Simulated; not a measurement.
# Fe2O2Br2, PBE0: a self-consistent calculation at fixed positions

Program: an electronic-structure code (development build), plane waves with its own PAW datasets. The cell is a known structure type with other elements put in, at an estimated volume. It was generated, and needn't be a real material.

## Input

Lengths are in Å, energies in eV and positions fractional. Keys for the starting density, mixing and convergence are left out.

```yaml
crystal:
  lattice:
    - [3.87700048, 0.0, 0.0]
    - [0.0, 3.24371329, 0.0]
    - [0.0, 0.0, 8.39029875]
  atoms:
    - { symbol: Fe, position: [0.25, 0.25, 0.102], spin: 4.0 }
    - { symbol: Fe, position: [0.75, 0.75, 0.898], spin: -4.0 }
    - { symbol: O, position: [0.25, 0.75, 0.965] }
    - { symbol: O, position: [0.75, 0.25, 0.035] }
    - { symbol: Br, position: [0.25, 0.75, 0.32] }
    - { symbol: Br, position: [0.75, 0.25, 0.68] }
kpoints:
  mp_grid: { grid: [5, 6, 2], shift: [0, 0, 0] }
magnetization:
  spin_polarized: true
scf:
  occupations: { method: fermi_dirac }
hamiltonian:
  pseudopotentials: { kind: paw }
  xc: pbe0
basis:
  ecutwfc: 420
```

## Result

- Free energy: -15665.2069 eV per cell, -2610.8678 eV per atom (its zero depends on the PAW datasets)
- Energy extrapolated to zero smearing: -15665.2069 eV per cell
- Valence electrons: 58
- k-points at the start of the run: 24
- Spin: collinear
- Total spin moment of the cell: about 0.0 μB

Electrons near each atom are the smooth valence density's integral over a sphere (radii in Å: Fe 1.40, O 0.95, Br 1.40). The spheres may overlap, only waves up to 11 Å⁻¹ are summed, and the values aren't ionic charges. The spin moments are the program's own, from other spheres that don't overlap.

| Atom | Electrons | Spin moment, μB |
|---|---|---|
| Fe 1 | 15.70 | 3.94 |
| Fe 2 | 15.70 | -3.94 |
| O 3 | 5.81 | 0.04 |
| O 4 | 5.81 | -0.04 |
| Br 5 | 6.19 | 0.19 |
| Br 6 | 6.19 | -0.19 |

Long-wave Fourier components of the smooth valence density, as its integral over the cell times exp(-iG·r), in electrons:

| h k l | d, Å | Re | Im |
|---|---|---|---|
| 0 0 1 | 8.390 | 30.1 | 0.00 |
| 0 0 2 | 4.195 | 11.0 | 0.00 |
| 1 0 1 | 3.519 | -18.9 | 0.00 |
| 1 0 -1 | 3.519 | 18.9 | 0.00 |
| 0 1 1 | 3.026 | -10.0 | 0.00 |
| 0 1 -1 | 3.026 | 10.0 | 0.00 |
| 1 0 2 | 2.847 | -13.2 | 0.00 |
| 1 0 -2 | 2.847 | 13.2 | 0.00 |
| 0 0 3 | 2.797 | 4.22 | 0.00 |
| 0 1 2 | 2.566 | -26.0 | 0.00 |
| 0 1 -2 | 2.566 | 26.0 | 0.00 |
| 1 1 0 | 2.488 | -8.30 | 0.00 |
| 1 -1 0 | 2.488 | 8.30 | 0.00 |
| 1 1 1 | 2.385 | -9.44 | 0.00 |

This state isn't known to be the ground state. A hybrid can settle in a wrong state on a partly filled d or f shell, so these values are doubtful.
